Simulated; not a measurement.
# Yb2Zn2Pb2, PBE: a self-consistent calculation at fixed positions

Program: an electronic-structure code (development build), plane waves with its own PAW datasets. The cell is a known structure type with other elements put in, then strained and with its atoms displaced. It was generated, and needn't be a real material.

## Input

Lengths are in Å, energies in eV and positions fractional. Keys for the starting density, mixing and convergence are left out.

```yaml
crystal:
  lattice:
    - [2.353823, 4.216136, -0.014986]
    - [-2.370418, 4.225717, 0.016449]
    - [-0.05055, 0.001358, 7.800453]
  atoms:
    - { symbol: Yb, position: [0.993572, 0.986086, 0.272454] }
    - { symbol: Yb, position: [0.038995, 0.0064, 0.769085] }
    - { symbol: Zn, position: [0.346521, 0.333024, 0.08403] }
    - { symbol: Zn, position: [0.631341, 0.730561, 0.538917] }
    - { symbol: Pb, position: [0.292722, 0.339187, 0.489675] }
    - { symbol: Pb, position: [0.582333, 0.712418, 0.95188] }
kpoints:
  mp_grid: { grid: [5, 4, 3], shift: [0.5, 0.5, 0.5] }
magnetization:
  spin_polarized: false
scf:
  occupations: { method: fermi_dirac }
  lower_state_search: "off"
hamiltonian:
  pseudopotentials: { kind: paw }
  xc: pbe
basis:
  ecutwfc: 420
```

## Result

- Free energy: -58041.7648 eV per cell, -9673.6275 eV per atom (its zero depends on the PAW datasets)
- Energy extrapolated to zero smearing: -58041.6974 eV per cell
- Valence electrons: 100
- k-points at the start of the run: 30
- Spin: not polarised

Electrons near each atom are the smooth valence density's integral over a sphere (radii in Å: Yb 1.40, Zn 1.40, Pb 1.40). The spheres may overlap, only waves up to 11 Å⁻¹ are summed, and the values aren't ionic charges.

| Atom | Electrons |
|---|---|
| Yb 1 | 22.00 |
| Yb 2 | 22.12 |
| Zn 3 | 11.13 |
| Zn 4 | 11.24 |
| Pb 5 | 12.22 |
| Pb 6 | 12.21 |

Long-wave Fourier components of the smooth valence density, as its integral over the cell times exp(-iG·r), in electrons:

| h k l | d, Å | Re | Im |
|---|---|---|---|
| 0 0 1 | 7.800 | -2.17 | 0.04 |
| 1 1 0 | 4.221 | 17.6 | -3.85 |
| 0 1 0 | 4.129 | 24.6 | 3.39 |
| 1 0 0 | 4.115 | 14.3 | -9.38 |
| 0 0 2 | 3.900 | -5.88 | 3.45 |
| 1 1 1 | 3.713 | 22.2 | -2.11 |
| 1 1 -1 | 3.712 | -10.9 | -1.49 |
| 0 1 1 | 3.667 | -7.65 | 1.66 |
| 1 0 -1 | 3.657 | -1.72 | 0.60 |
| 0 1 -1 | 3.632 | 6.57 | -2.17 |
| 1 0 1 | 3.623 | -6.17 | -2.51 |
| 1 1 2 | 2.865 | -35.7 | 12.0 |
| 1 1 -2 | 2.864 | -50.2 | -11.8 |
| 0 1 2 | 2.852 | -44.4 | 13.5 |

This state isn't known to be the ground state.
